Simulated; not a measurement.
# PrB6PRh2, PBE: a self-consistent calculation at fixed positions

Program: an electronic-structure code (development build), plane waves with its own PAW datasets. The cell is a stack of two films. It was generated, and needn't be a real material.

## Input

Lengths are in Å, energies in eV and positions fractional. Keys for the starting density, mixing and convergence are left out.

```yaml
crystal:
  lattice:
    - [5.806865, 0.011177, 0.010807]
    - [-0.007903, -4.126292, 0.007133]
    - [0.010559, -0.009856, 5.686724]
  atoms:
    - { symbol: Pr, position: [0.672928, 0.208544, 0.278886] }
    - { symbol: B, position: [0.321891, 0.715138, 0.110442] }
    - { symbol: B, position: [0.033782, 0.699177, 0.427835] }
    - { symbol: B, position: [0.172234, 0.412087, 0.280524] }
    - { symbol: B, position: [0.180344, 0.005037, 0.279251] }
    - { symbol: B, position: [0.026589, 0.718696, 0.115921] }
    - { symbol: B, position: [0.32336, 0.700145, 0.447004] }
    - { symbol: P, position: [0.160841, 0.055174, 0.769828] }
    - { symbol: Rh, position: [0.408096, 0.536503, 0.781627] }
    - { symbol: Rh, position: [0.914545, 0.538426, 0.774769] }
kpoints:
  mp_grid: { grid: [3, 4, 3], shift: [0.0, 0.5, 0.5] }
magnetization:
  spin_polarized: false
scf:
  occupations: { method: fermi_dirac }
  lower_state_search: "off"
hamiltonian:
  pseudopotentials: { kind: paw }
  xc: pbe
basis:
  ecutwfc: 420
```

## Result

- Free energy: -21430.1305 eV per cell, -2143.0131 eV per atom (its zero depends on the PAW datasets)
- Energy extrapolated to zero smearing: -21429.8680 eV per cell
- Valence electrons: 70
- k-points at the start of the run: 18
- Spin: not polarised

Electrons near each atom are the smooth valence density's integral over a sphere (radii in Å: Pr 1.40, B 1.15, P 1.39, Rh 1.40). The spheres may overlap, only waves up to 11 Å⁻¹ are summed, and the values aren't ionic charges.

| Atom | Electrons |
|---|---|
| Pr 1 | 10.28 |
| B 2 | 3.33 |
| B 3 | 3.49 |
| B 4 | 3.55 |
| B 5 | 3.56 |
| B 6 | 3.34 |
| B 7 | 3.35 |
| P 8 | 4.45 |
| Rh 9 | 16.39 |
| Rh 10 | 16.27 |

Long-wave Fourier components of the smooth valence density, as its integral over the cell times exp(-iG·r), in electrons:

| h k l | d, Å | Re | Im |
|---|---|---|---|
| 1 0 0 | 5.807 | 2.49 | -4.53 |
| 0 0 1 | 5.687 | 2.19 | 13.3 |
| 0 1 0 | 4.126 | -22.7 | 4.09 |
| 1 0 1 | 4.071 | 3.82 | 1.52 |
| 1 0 -1 | 4.055 | -3.88 | -3.11 |
| 1 -1 0 | 3.370 | -7.80 | -3.04 |
| 1 1 0 | 3.357 | 7.06 | 4.80 |
| 0 1 1 | 3.345 | -12.0 | -19.5 |
| 0 1 -1 | 3.334 | 4.75 | 22.9 |
| 2 0 0 | 2.903 | 4.73 | 11.9 |
| 1 -1 -1 | 2.900 | 2.38 | -6.59 |
| 1 -1 1 | 2.898 | 0.77 | 7.16 |
| 1 1 1 | 2.897 | 4.83 | -5.07 |
| 1 1 -1 | 2.885 | -5.41 | 3.53 |

This state isn't known to be the ground state.
